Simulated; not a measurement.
# Cu2Ti4S8, r2SCAN: a self-consistent calculation at fixed positions

Program: an electronic-structure code (development build), plane waves with its own PAW datasets. The cell matches entry 4311684 of the Crystallography Open Database, at 1.036 times its volume per atom.

## Input

Lengths are in Å, energies in eV and positions fractional. Keys for the starting density, mixing and convergence are left out.

```yaml
crystal:
  lattice:
    - [0.0, 5.06245032, 5.06245032]
    - [5.06245032, 0.0, 5.06245032]
    - [5.06245032, 5.06245032, 0.0]
  atoms:
    - { symbol: Cu, position: [0.125, 0.125, 0.125] }
    - { symbol: Cu, position: [0.875, 0.875, 0.875] }
    - { symbol: Ti, position: [0.5, 0.5, 0.5] }
    - { symbol: Ti, position: [0.0, 0.5, 0.5] }
    - { symbol: Ti, position: [0.5, 0.5, 0.0] }
    - { symbol: Ti, position: [0.5, 0.0, 0.5] }
    - { symbol: S, position: [0.25525, 0.25525, 0.25525] }
    - { symbol: S, position: [0.26575, 0.74475, 0.74475] }
    - { symbol: S, position: [0.25525, 0.25525, 0.73425] }
    - { symbol: S, position: [0.74475, 0.26575, 0.74475] }
    - { symbol: S, position: [0.73425, 0.25525, 0.25525] }
    - { symbol: S, position: [0.74475, 0.74475, 0.74475] }
    - { symbol: S, position: [0.25525, 0.73425, 0.25525] }
    - { symbol: S, position: [0.74475, 0.74475, 0.26575] }
kpoints:
  mp_grid: { grid: [3, 3, 3], shift: [0.0, 0.0, 0.0] }
magnetization:
  spin_polarized: false
scf:
  occupations: { method: fermi_dirac, width: 0.0509 }
  lower_state_search: "off"
hamiltonian:
  pseudopotentials: { kind: paw }
  xc: r2scan
basis:
  ecutwfc: 500
```

## Result

- Free energy: -30545.4473 eV per cell, -2181.8177 eV per atom (its zero depends on the PAW datasets)
- Energy extrapolated to zero smearing: -30545.4055 eV per cell
- Valence electrons: 134
- k-points at the start of the run: 4
- Spin: not polarised

Electrons near each atom are the smooth valence density's integral over a sphere (radii in Å: Cu 1.40, Ti 1.40, S 1.32). The spheres may overlap, only waves up to 11 Å⁻¹ are summed, and the values aren't ionic charges.

| Atom | Electrons |
|---|---|
| Cu 1 | 18.74 |
| Cu 2 | 18.74 |
| Ti 3 | 10.87 |
| Ti 4 | 10.87 |
| Ti 5 | 10.87 |
| Ti 6 | 10.87 |
| S 7 | 5.48 |
| S 8 | 5.48 |
| S 9 | 5.48 |
| S 10 | 5.48 |
| S 11 | 5.48 |
| S 12 | 5.48 |
| S 13 | 5.48 |
| S 14 | 5.48 |

Long-wave Fourier components of the smooth valence density, as its integral over the cell times exp(-iG·r), in electrons:

| h k l | d, Å | Re | Im |
|---|---|---|---|
| 0 0 1 | 5.846 | 2.55 | 0.00 |
| 0 1 0 | 5.846 | 2.55 | 0.00 |
| 1 0 0 | 5.846 | 2.55 | 0.00 |
| 1 1 1 | 5.846 | -2.55 | 0.00 |
| 0 1 -1 | 3.580 | 31.2 | 0.00 |
| 1 0 -1 | 3.580 | 31.2 | 0.00 |
| 1 1 2 | 3.580 | -31.2 | 0.00 |
| 1 2 1 | 3.580 | -31.2 | 0.00 |
| 1 -1 0 | 3.580 | 31.2 | 0.00 |
| 2 1 1 | 3.580 | -31.2 | 0.00 |
| 0 1 2 | 3.053 | -34.9 | 0.00 |
| 0 2 1 | 3.053 | -34.9 | 0.00 |
| 1 0 2 | 3.053 | -34.9 | 0.00 |
| 1 1 -1 | 3.053 | 34.9 | 0.00 |

This state isn't known to be the ground state.
